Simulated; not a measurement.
# Si4Hf4, r2SCAN: a self-consistent calculation at fixed positions

Program: an electronic-structure code (development build), plane waves with its own PAW datasets. The cell matches entry 1538648 of the Crystallography Open Database, at 1.034 times its volume per atom.

## Input

Lengths are in Å, energies in eV and positions fractional. Keys for the starting density, mixing and convergence are left out.

```yaml
crystal:
  lattice:
    - [6.96576, 0.0, 0.0]
    - [0.0, 3.814029, 0.0]
    - [0.0, 0.0, 5.281197]
  atoms:
    - { symbol: Si, position: [0.04, 0.25, 0.63] }
    - { symbol: Si, position: [0.46, 0.75, 0.13] }
    - { symbol: Si, position: [0.54, 0.25, 0.87] }
    - { symbol: Si, position: [0.96, 0.75, 0.37] }
    - { symbol: Hf, position: [0.178, 0.25, 0.124] }
    - { symbol: Hf, position: [0.322, 0.75, 0.624] }
    - { symbol: Hf, position: [0.678, 0.25, 0.376] }
    - { symbol: Hf, position: [0.822, 0.75, 0.876] }
kpoints:
  mp_grid: { grid: [3, 5, 4], shift: [0.0, 0.5, 0.0] }
magnetization:
  spin_polarized: false
scf:
  occupations: { method: fermi_dirac }
  lower_state_search: "off"
hamiltonian:
  pseudopotentials: { kind: paw }
  xc: r2scan
basis:
  ecutwfc: 500
```

## Result

- Free energy: -65495.2496 eV per cell, -8186.9062 eV per atom (its zero depends on the PAW datasets)
- Energy extrapolated to zero smearing: -65495.2154 eV per cell
- Valence electrons: 120
- k-points at the start of the run: 18
- Spin: not polarised

Electrons near each atom are the smooth valence density's integral over a sphere (radii in Å: Si 1.40, Hf 1.40). The spheres may overlap, only waves up to 11 Å⁻¹ are summed, and the values aren't ionic charges.

| Atom | Electrons |
|---|---|
| Si 1 | 3.78 |
| Si 2 | 3.78 |
| Si 3 | 3.78 |
| Si 4 | 3.78 |
| Hf 5 | 24.02 |
| Hf 6 | 24.02 |
| Hf 7 | 24.02 |
| Hf 8 | 24.02 |

Long-wave Fourier components of the smooth valence density, as its integral over the cell times exp(-iG·r), in electrons:

| h k l | d, Å | Re | Im |
|---|---|---|---|
| 1 0 1 | 4.208 | 20.3 | 0.00 |
| 1 0 -1 | 4.208 | 20.3 | 0.00 |
| 2 0 0 | 3.483 | -41.5 | 0.00 |
| 0 1 1 | 3.092 | -46.3 | 0.00 |
| 0 1 -1 | 3.092 | 46.3 | 0.00 |
| 2 0 1 | 2.908 | -36.1 | 0.00 |
| 2 0 -1 | 2.908 | 36.1 | 0.00 |
| 1 1 1 | 2.826 | -42.0 | 0.00 |
| 1 1 -1 | 2.826 | -42.0 | 0.00 |
| 1 -1 1 | 2.826 | 42.0 | 0.00 |
| 1 -1 -1 | 2.826 | 42.0 | 0.00 |
| 0 0 2 | 2.641 | 0.55 | 0.00 |
| 2 1 0 | 2.572 | -49.9 | 0.00 |
| 2 -1 0 | 2.572 | 49.9 | 0.00 |

This state isn't known to be the ground state.
